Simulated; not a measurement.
# Si4Sm4Ir4, LDA: a self-consistent calculation at fixed positions

Program: an electronic-structure code (development build), plane waves with its own PAW datasets. The cell is a known structure type with other elements put in, then strained and with its atoms displaced. It was generated, and needn't be a real material.

## Input

Lengths are in Å, energies in eV and positions fractional. Keys for the starting density, mixing and convergence are left out.

```yaml
crystal:
  lattice:
    - [6.816519, 0.190683, 0.078547]
    - [0.113162, 4.286024, 0.064065]
    - [0.089462, 0.122952, 8.139315]
  atoms:
    - { symbol: Si, position: [0.784888, 0.19913, 0.423074] }
    - { symbol: Si, position: [0.78691, 0.727164, 0.881821] }
    - { symbol: Si, position: [0.235625, 0.248174, 0.107199] }
    - { symbol: Si, position: [0.278169, 0.726583, 0.62174] }
    - { symbol: Sm, position: [0.960813, 0.292784, 0.687334] }
    - { symbol: Sm, position: [0.526882, 0.716522, 0.175742] }
    - { symbol: Sm, position: [0.467371, 0.211126, 0.838031] }
    - { symbol: Sm, position: [0.008751, 0.711546, 0.344201] }
    - { symbol: Ir, position: [0.335272, 0.27741, 0.429943] }
    - { symbol: Ir, position: [0.136394, 0.695505, 0.905934] }
    - { symbol: Ir, position: [0.857839, 0.23569, 0.051782] }
    - { symbol: Ir, position: [0.638149, 0.826029, 0.532828] }
kpoints:
  mp_grid: { grid: [3, 4, 3], shift: [0.0, 0.0, 0.0] }
magnetization:
  spin_polarized: false
scf:
  occupations: { method: fermi_dirac }
  lower_state_search: "off"
hamiltonian:
  pseudopotentials: { kind: paw }
  xc: lda
basis:
  ecutwfc: 420
```

## Result

- Free energy: -81271.7019 eV per cell, -6772.6418 eV per atom (its zero depends on the PAW datasets)
- Energy extrapolated to zero smearing: -81270.2367 eV per cell
- Valence electrons: 148
- k-points at the start of the run: 19
- Spin: not polarised

Electrons near each atom are the smooth valence density's integral over a sphere (radii in Å: Si 1.40, Sm 1.40, Ir 1.40). The spheres may overlap, only waves up to 11 Å⁻¹ are summed, and the values aren't ionic charges.

| Atom | Electrons |
|---|---|
| Si 1 | 4.03 |
| Si 2 | 3.59 |
| Si 3 | 3.40 |
| Si 4 | 3.49 |
| Sm 5 | 13.95 |
| Sm 6 | 13.74 |
| Sm 7 | 13.81 |
| Sm 8 | 13.88 |
| Ir 9 | 15.83 |
| Ir 10 | 16.02 |
| Ir 11 | 15.86 |
| Ir 12 | 16.13 |

Long-wave Fourier components of the smooth valence density, as its integral over the cell times exp(-iG·r), in electrons:

| h k l | d, Å | Re | Im |
|---|---|---|---|
| 0 0 1 | 8.135 | -1.50 | 1.95 |
| 1 0 0 | 6.808 | 3.15 | 0.92 |
| 1 0 1 | 5.277 | 10.5 | 4.89 |
| 1 0 -1 | 5.167 | 5.66 | -4.44 |
| 0 1 0 | 4.280 | -4.78 | -1.83 |
| 0 0 2 | 4.068 | 12.8 | 11.9 |
| 0 1 1 | 3.834 | 10.4 | -1.74 |
| 0 1 -1 | 3.743 | -17.4 | -6.47 |
| 1 1 0 | 3.715 | -11.2 | 7.81 |
| 1 -1 0 | 3.538 | -8.26 | 9.80 |
| 1 0 2 | 3.525 | 22.0 | 8.10 |
| 1 0 -2 | 3.459 | -25.9 | 1.18 |
| 1 1 1 | 3.427 | 23.1 | -4.43 |
| 2 0 0 | 3.404 | 19.5 | 4.47 |

This state isn't known to be the ground state.
